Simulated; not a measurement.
# Cd4Sc20, PBE: a self-consistent calculation at fixed positions

Program: an electronic-structure code (development build), plane waves with its own PAW datasets. The cell is disordered. It was generated, and needn't be a real material.

## Input

Lengths are in Å, energies in eV and positions fractional. Keys for the starting density, mixing and convergence are left out.

```yaml
crystal:
  lattice:
    - [7.283296, -0.393439, 0.14806]
    - [-0.755871, 7.544305, 0.072628]
    - [1.187707, -0.643232, 9.037788]
  atoms:
    - { symbol: Cd, position: [0.883713, 0.062311, 0.915131] }
    - { symbol: Cd, position: [0.982425, 0.027672, 0.606524] }
    - { symbol: Cd, position: [0.504045, 0.433526, 0.43542] }
    - { symbol: Cd, position: [0.253029, 0.629613, 0.973524] }
    - { symbol: Sc, position: [0.151499, 0.948347, 0.062486] }
    - { symbol: Sc, position: [0.616738, 0.019936, 0.623261] }
    - { symbol: Sc, position: [0.600796, 0.778841, 0.007764] }
    - { symbol: Sc, position: [0.24002, 0.936157, 0.750507] }
    - { symbol: Sc, position: [0.507668, 0.101365, 0.926436] }
    - { symbol: Sc, position: [0.332988, 0.100606, 0.475667] }
    - { symbol: Sc, position: [0.726051, 0.678197, 0.577101] }
    - { symbol: Sc, position: [0.977636, 0.37447, 0.68082] }
    - { symbol: Sc, position: [0.749442, 0.375604, 0.055027] }
    - { symbol: Sc, position: [0.943955, 0.681056, 0.870465] }
    - { symbol: Sc, position: [0.406447, 0.493728, 0.177257] }
    - { symbol: Sc, position: [0.863567, 0.95134, 0.344258] }
    - { symbol: Sc, position: [0.221364, 0.288609, 0.869723] }
    - { symbol: Sc, position: [0.338942, 0.591781, 0.680214] }
    - { symbol: Sc, position: [0.488936, 0.778994, 0.393167] }
    - { symbol: Sc, position: [0.106321, 0.664244, 0.48126] }
    - { symbol: Sc, position: [0.585472, 0.074092, 0.213717] }
    - { symbol: Sc, position: [0.053168, 0.280901, 0.175197] }
    - { symbol: Sc, position: [0.979218, 0.636009, 0.204262] }
    - { symbol: Sc, position: [0.604053, 0.433282, 0.79839] }
kpoints:
  mp_grid: { grid: [3, 3, 2], shift: [0.5, 0.5, 0.0] }
magnetization:
  spin_polarized: false
scf:
  occupations: { method: fermi_dirac }
  lower_state_search: "off"
hamiltonian:
  pseudopotentials: { kind: paw }
  xc: pbe
basis:
  ecutwfc: 420
```

## Result

- Free energy: -75719.2373 eV per cell, -3154.9682 eV per atom (its zero depends on the PAW datasets)
- Energy extrapolated to zero smearing: -75718.7232 eV per cell
- Valence electrons: 300
- k-points at the start of the run: 10
- Spin: not polarised

Electrons near each atom are the smooth valence density's integral over a sphere (radii in Å: Cd 1.40, Sc 1.40). The spheres may overlap, only waves up to 11 Å⁻¹ are summed, and the values aren't ionic charges.

| Atom | Electrons |
|---|---|
| Cd 1 | 19.12 |
| Cd 2 | 19.20 |
| Cd 3 | 19.07 |
| Cd 4 | 19.29 |
| Sc 5 | 9.84 |
| Sc 6 | 9.81 |
| Sc 7 | 9.75 |
| Sc 8 | 9.95 |
| Sc 9 | 9.97 |
| Sc 10 | 9.73 |
| Sc 11 | 9.84 |
| Sc 12 | 9.71 |
| Sc 13 | 9.84 |
| Sc 14 | 9.82 |
| Sc 15 | 9.75 |
| Sc 16 | 9.76 |
| Sc 17 | 9.87 |
| Sc 18 | 9.94 |
| Sc 19 | 9.92 |
| Sc 20 | 9.71 |
| Sc 21 | 9.76 |
| Sc 22 | 9.70 |
| Sc 23 | 9.78 |
| Sc 24 | 9.84 |

Long-wave Fourier components of the smooth valence density, as its integral over the cell times exp(-iG·r), in electrons:

| h k l | d, Å | Re | Im |
|---|---|---|---|
| 0 0 1 | 9.018 | 13.7 | 23.5 |
| 0 1 0 | 7.483 | 6.31 | 9.28 |
| 1 0 0 | 7.134 | 2.58 | -6.51 |
| 1 0 1 | 6.035 | 18.6 | 11.2 |
| 0 1 -1 | 5.909 | -7.04 | -17.3 |
| 0 1 1 | 5.619 | -0.47 | 6.84 |
| 1 -1 0 | 5.580 | 16.0 | 16.7 |
| 1 0 -1 | 5.239 | 10.6 | -22.4 |
| 1 -1 1 | 5.103 | -28.1 | 15.0 |
| 1 1 0 | 4.828 | 35.7 | 21.0 |
| 0 0 2 | 4.509 | 32.9 | 2.72 |
| 1 -1 -1 | 4.453 | -24.4 | 7.48 |
| 1 1 1 | 4.376 | 12.6 | 14.1 |
| 1 1 -1 | 4.146 | -5.26 | -6.22 |

This state isn't known to be the ground state.
